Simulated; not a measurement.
# P8Cd4, LDA: a self-consistent calculation at fixed positions

Program: an electronic-structure code (development build), plane waves with its own PAW datasets. The cell is strained, with displaced atoms. It was generated, and needn't be a real material.

## Input

Lengths are in Å, energies in eV and positions fractional. Keys for the starting density, mixing and convergence are left out.

```yaml
crystal:
  lattice:
    - [10.006613, -0.013359, 0.227584]
    - [-0.007297, 5.438448, 0.013128]
    - [0.118872, 0.012553, 5.257267]
  atoms:
    - { symbol: P, position: [0.987851, 0.270738, 0.92514] }
    - { symbol: P, position: [0.006435, 0.728839, 0.428331] }
    - { symbol: P, position: [0.50768, 0.767461, 0.430692] }
    - { symbol: P, position: [0.492599, 0.23349, 0.933699] }
    - { symbol: P, position: [0.12061, 0.45407, 0.577951] }
    - { symbol: P, position: [0.882944, 0.550205, 0.091495] }
    - { symbol: P, position: [0.383142, 0.941346, 0.086404] }
    - { symbol: P, position: [0.620466, 0.051049, 0.582733] }
    - { symbol: Cd, position: [0.151736, 0.098991, 0.260041] }
    - { symbol: Cd, position: [0.848205, 0.896505, 0.760075] }
    - { symbol: Cd, position: [0.343315, 0.602488, 0.755449] }
    - { symbol: Cd, position: [0.651139, 0.394613, 0.257682] }
kpoints:
  mp_grid: { grid: [2, 4, 4], shift: [0.5, 0.0, 0.5] }
magnetization:
  spin_polarized: false
scf:
  occupations: { method: gaussian, width: 0.1163 }
  lower_state_search: "off"
hamiltonian:
  pseudopotentials: { kind: paw }
  xc: lda
basis:
  ecutwfc: 420
```

## Result

- Free energy: -38279.4890 eV per cell, -3189.9574 eV per atom (its zero depends on the PAW datasets)
- Energy extrapolated to zero smearing: -38279.4890 eV per cell
- Valence electrons: 120
- k-points at the start of the run: 16
- Spin: not polarised

Electrons near each atom are the smooth valence density's integral over a sphere (radii in Å: P 1.39, Cd 1.40). The spheres may overlap, only waves up to 11 Å⁻¹ are summed, and the values aren't ionic charges.

| Atom | Electrons |
|---|---|
| P 1 | 4.73 |
| P 2 | 4.76 |
| P 3 | 4.70 |
| P 4 | 4.69 |
| P 5 | 4.72 |
| P 6 | 4.75 |
| P 7 | 4.69 |
| P 8 | 4.67 |
| Cd 9 | 18.82 |
| Cd 10 | 18.84 |
| Cd 11 | 18.85 |
| Cd 12 | 18.86 |

Long-wave Fourier components of the smooth valence density, as its integral over the cell times exp(-iG·r), in electrons:

| h k l | d, Å | Re | Im |
|---|---|---|---|
| 1 0 0 | 9.999 | 0.41 | -0.20 |
| 0 1 0 | 5.438 | 0.07 | 0.39 |
| 0 0 1 | 5.253 | -0.44 | -0.34 |
| 2 0 0 | 4.999 | -8.53 | -0.21 |
| 1 -1 0 | 4.783 | 19.2 | -0.28 |
| 1 1 0 | 4.772 | 20.7 | 0.92 |
| 1 0 1 | 4.740 | 0.26 | 1.10 |
| 1 0 -1 | 4.566 | -0.21 | 0.19 |
| 0 1 1 | 3.788 | -30.6 | -4.91 |
| 0 1 -1 | 3.769 | 30.9 | -4.24 |
| 2 0 1 | 3.706 | -52.2 | 11.5 |
| 2 -1 0 | 3.686 | 36.6 | 0.38 |
| 2 1 0 | 3.675 | -35.8 | -0.68 |
| 1 1 1 | 3.579 | -42.1 | -3.67 |

This state isn't known to be the ground state.
